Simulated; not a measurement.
# Ni2F6Na2, PBE +U: a self-consistent calculation at fixed positions

Program: an electronic-structure code (development build), plane waves with its own PAW datasets. The cell is a known structure type with other elements put in, at an estimated volume. It was generated, and needn't be a real material.

## Input

Lengths are in Å, energies in eV and positions fractional. Keys for the starting density, mixing and convergence are left out.

```yaml
crystal:
  lattice:
    - [3.98362864, 0.0, 0.0]
    - [0.0, 3.98362864, 0.0]
    - [0.0, 0.0, 7.96725728]
  atoms:
    - { symbol: Ni, position: [0.0, 0.0, 0.0], spin: 2.0 }
    - { symbol: Ni, position: [0.0, 0.0, 0.5], spin: -2.0 }
    - { symbol: F, position: [0.5, 0.0, 0.0] }
    - { symbol: F, position: [0.5, 0.0, 0.5] }
    - { symbol: F, position: [0.0, 0.5, 0.0] }
    - { symbol: F, position: [0.0, 0.5, 0.5] }
    - { symbol: F, position: [0.0, 0.0, 0.25] }
    - { symbol: F, position: [0.0, 0.0, 0.75] }
    - { symbol: Na, position: [0.5, 0.5, 0.25] }
    - { symbol: Na, position: [0.5, 0.5, 0.75] }
kpoints:
  mp_grid: { grid: [5, 5, 3], shift: [0.0, 0.0, 0.5] }
magnetization:
  spin_polarized: true
scf:
  occupations: { method: fermi_dirac }
hamiltonian:
  pseudopotentials: { kind: paw }
  xc: pbe
  hubbard:
    projectors: all-electron-ortho-atomic
    sites: [{ species: Ni, l: d, u_eff: 6.46 }]
basis:
  ecutwfc: 420
```

## Result

- Free energy: -19505.0580 eV per cell, -1950.5058 eV per atom (its zero depends on the PAW datasets)
- Energy extrapolated to zero smearing: -19505.0580 eV per cell
- Valence electrons: 96
- k-points at the start of the run: 12
- Spin: collinear
- Total spin moment of the cell: about 0.0 μB

Electrons near each atom are the smooth valence density's integral over a sphere (radii in Å: Ni 1.38, F 0.96, Na 1.40). The spheres may overlap, only waves up to 11 Å⁻¹ are summed, and the values aren't ionic charges. The spin moments are the program's own, from other spheres that don't overlap.

| Atom | Electrons | Spin moment, μB |
|---|---|---|
| Ni 1 | 17.63 | 1.76 |
| Ni 2 | 17.63 | -1.76 |
| F 3 | 6.74 | 0.05 |
| F 4 | 6.74 | -0.05 |
| F 5 | 6.74 | 0.05 |
| F 6 | 6.74 | -0.05 |
| F 7 | 6.74 | 0.00 |
| F 8 | 6.74 | 0.00 |
| Na 9 | 8.11 | 0.00 |
| Na 10 | 8.11 | 0.00 |

Long-wave Fourier components of the smooth valence density, as the integral over the cell of the density times exp(-iG·r), in electrons:

| h k l | d, Å | Re | Im |
|---|---|---|---|
| 0 0 2 | 3.984 | 27.5 | 0.00 |
| 0 1 0 | 3.984 | 27.5 | 0.00 |
| 1 0 0 | 3.984 | 27.5 | 0.00 |
| 0 1 2 | 2.817 | 28.2 | 0.00 |
| 0 1 -2 | 2.817 | 28.2 | 0.00 |
| 1 0 2 | 2.817 | 28.2 | 0.00 |
| 1 0 -2 | 2.817 | 28.2 | 0.00 |
| 1 1 0 | 2.817 | 28.2 | 0.00 |
| 1 -1 0 | 2.817 | 28.2 | 0.00 |
| 1 1 2 | 2.300 | -16.0 | 0.00 |
| 1 1 -2 | 2.300 | -16.0 | 0.00 |
| 1 -1 2 | 2.300 | -16.0 | 0.00 |
| 1 -1 -2 | 2.300 | -16.0 | 0.00 |
| 0 0 4 | 1.992 | 55.3 | 0.00 |

This state isn't known to be the ground state.
